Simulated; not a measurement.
# Zr4Ge8, r2SCAN: a self-consistent calculation at fixed positions

Program: an electronic-structure code (development build), plane waves with its own PAW datasets. The cell is a known structure type with other elements put in, then strained and with its atoms displaced. It was generated, and needn't be a real material.

## Input

Lengths are in Å, energies in eV and positions fractional. Keys for the starting density, mixing and convergence are left out.

```yaml
crystal:
  lattice:
    - [5.398694, 0.000382, 0.015286]
    - [-2.699017, 4.691094, -0.00258]
    - [0.0253, 0.009677, 8.984978]
  atoms:
    - { symbol: Zr, position: [0.332998, 0.671592, 0.061792] }
    - { symbol: Zr, position: [0.670775, 0.320918, 0.571385] }
    - { symbol: Zr, position: [0.341543, 0.652597, 0.418895] }
    - { symbol: Zr, position: [0.654489, 0.328223, 0.965746] }
    - { symbol: Ge, position: [0.820733, 0.654691, 0.253588] }
    - { symbol: Ge, position: [0.182841, 0.839311, 0.758212] }
    - { symbol: Ge, position: [0.294613, 0.122165, 0.265878] }
    - { symbol: Ge, position: [0.160821, 0.333372, 0.7446] }
    - { symbol: Ge, position: [0.827387, 0.188435, 0.269911] }
    - { symbol: Ge, position: [0.637427, 0.809178, 0.751672] }
    - { symbol: Ge, position: [0.992721, 0.995959, 0.994076] }
    - { symbol: Ge, position: [0.027949, 0.01301, 0.495338] }
kpoints:
  mp_grid: { grid: [4, 4, 2], shift: [0.5, 0.0, 0.5] }
magnetization:
  spin_polarized: false
scf:
  occupations: { method: fermi_dirac, width: 0.088 }
  lower_state_search: "off"
hamiltonian:
  pseudopotentials: { kind: paw }
  xc: r2scan
basis:
  ecutwfc: 500
```

## Result

- Free energy: -51202.8214 eV per cell, -4266.9018 eV per atom (its zero depends on the PAW datasets)
- Energy extrapolated to zero smearing: -51202.7080 eV per cell
- Valence electrons: 160
- k-points at the start of the run: 16
- Spin: not polarised

Electrons near each atom are the smooth valence density's integral over a sphere (radii in Å: Zr 1.40, Ge 1.40). The spheres may overlap, only waves up to 11 Å⁻¹ are summed, and the values aren't ionic charges.

| Atom | Electrons |
|---|---|
| Zr 1 | 9.94 |
| Zr 2 | 9.91 |
| Zr 3 | 9.93 |
| Zr 4 | 9.93 |
| Ge 5 | 13.12 |
| Ge 6 | 13.07 |
| Ge 7 | 13.17 |
| Ge 8 | 13.06 |
| Ge 9 | 13.11 |
| Ge 10 | 13.05 |
| Ge 11 | 12.98 |
| Ge 12 | 13.07 |

Long-wave Fourier components of the smooth valence density, as the integral over the cell of the density times exp(-iG·r), in electrons:

| h k l | d, Å | Re | Im |
|---|---|---|---|
| 0 0 1 | 8.985 | -1.49 | -2.16 |
| 0 1 0 | 4.691 | 17.4 | 0.01 |
| 1 0 0 | 4.680 | 15.9 | -3.57 |
| 1 -1 0 | 4.679 | 14.9 | -0.70 |
| 0 0 2 | 4.492 | -22.3 | 6.07 |
| 0 1 1 | 4.162 | -9.37 | 4.45 |
| 1 0 1 | 4.161 | 8.92 | -1.01 |
| 1 -1 1 | 4.157 | -12.0 | 0.36 |
| 0 1 -1 | 4.155 | 8.00 | 4.44 |
| 1 -1 -1 | 4.144 | 10.3 | -1.53 |
| 1 0 -1 | 4.140 | -11.4 | 4.07 |
| 1 0 2 | 3.251 | 4.06 | 4.26 |
| 0 1 2 | 3.248 | 1.43 | 0.15 |
| 1 -1 2 | 3.247 | 2.66 | 0.46 |

This state isn't known to be the ground state.
